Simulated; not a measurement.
# Ag3Fe3Te6B, r2SCAN: a self-consistent calculation at fixed positions

Program: an electronic-structure code (development build), plane waves with its own PAW datasets. The cell is a crystal's, with a point defect. It was generated, and needn't be a real material.

## Input

Lengths are in Å, energies in eV and positions fractional. Keys for the starting density, mixing and convergence are left out.

```yaml
crystal:
  lattice:
    - [3.830781, 6.707244, -0.053259]
    - [-3.806929, 6.693473, -0.057742]
    - [0.003356, -0.047981, 5.740847]
  atoms:
    - { symbol: Ag, position: [0.996594, 0.990128, 0.982888] }
    - { symbol: Fe, position: [0.49247, 0.483672, 0.488997] }
    - { symbol: Fe, position: [0.998735, 0.50005, 0.478356] }
    - { symbol: Fe, position: [0.500626, 0.009739, 0.475578] }
    - { symbol: Te, position: [0.17991, 0.667002, 0.737232] }
    - { symbol: Te, position: [0.176981, 0.169961, 0.743734] }
    - { symbol: Te, position: [0.658098, 0.160382, 0.763811] }
    - { symbol: Te, position: [0.828966, 0.32826, 0.24688] }
    - { symbol: Te, position: [0.325594, 0.846412, 0.247275] }
    - { symbol: Te, position: [0.827215, 0.852449, 0.27534] }
    - { symbol: Ag, position: [0.332258, 0.334318, 0.260086] }
    - { symbol: Ag, position: [0.667284, 0.654292, 0.762349] }
    - { symbol: B, position: [0.067616, 0.430988, 0.997334] }
kpoints:
  mp_grid: { grid: [3, 3, 3], shift: [0.0, 0.0, 0.5] }
magnetization:
  spin_polarized: false
scf:
  occupations: { method: fermi_dirac, width: 0.0928 }
  lower_state_search: "off"
hamiltonian:
  pseudopotentials: { kind: paw }
  xc: r2scan
basis:
  ecutwfc: 500
```

## Result

- Free energy: -78385.3035 eV per cell, -6029.6387 eV per atom (its zero depends on the PAW datasets)
- Energy extrapolated to zero smearing: -78385.1024 eV per cell
- Valence electrons: 204
- k-points at the start of the run: 14
- Spin: not polarised

Electrons near each atom are the smooth valence density's integral over a sphere (radii in Å: Ag 1.40, Fe 1.40, Te 1.40, B 1.15). The spheres may overlap, only waves up to 11 Å⁻¹ are summed, and the values aren't ionic charges.

| Atom | Electrons |
|---|---|
| Ag 1 | 18.45 |
| Fe 2 | 15.60 |
| Fe 3 | 15.54 |
| Fe 4 | 15.71 |
| Te 5 | 14.12 |
| Te 6 | 14.17 |
| Te 7 | 14.13 |
| Te 8 | 14.09 |
| Te 9 | 14.11 |
| Te 10 | 14.13 |
| Ag 11 | 18.16 |
| Ag 12 | 17.89 |
| B 13 | 2.32 |

Long-wave Fourier components of the smooth valence density, as its integral over the cell times exp(-iG·r), in electrons:

| h k l | d, Å | Re | Im |
|---|---|---|---|
| 1 1 0 | 6.700 | -2.22 | 5.23 |
| 1 0 0 | 6.646 | -1.11 | -2.44 |
| 0 1 0 | 6.625 | -1.27 | -4.66 |
| 0 0 1 | 5.740 | -25.8 | -3.31 |
| 1 1 -1 | 4.395 | 21.4 | -8.41 |
| 1 0 -1 | 4.360 | 33.1 | 1.43 |
| 0 1 -1 | 4.358 | 33.5 | 1.98 |
| 1 0 1 | 4.329 | 23.3 | 3.29 |
| 1 1 1 | 4.324 | 34.2 | -1.58 |
| 0 1 1 | 4.319 | 19.2 | 0.57 |
| 2 1 0 | 3.862 | 7.03 | -0.83 |
| 1 2 0 | 3.849 | 10.5 | 7.07 |
| 1 -1 0 | 3.819 | 7.18 | -1.20 |
| 2 2 0 | 3.350 | 5.45 | 4.45 |

This state isn't known to be the ground state.
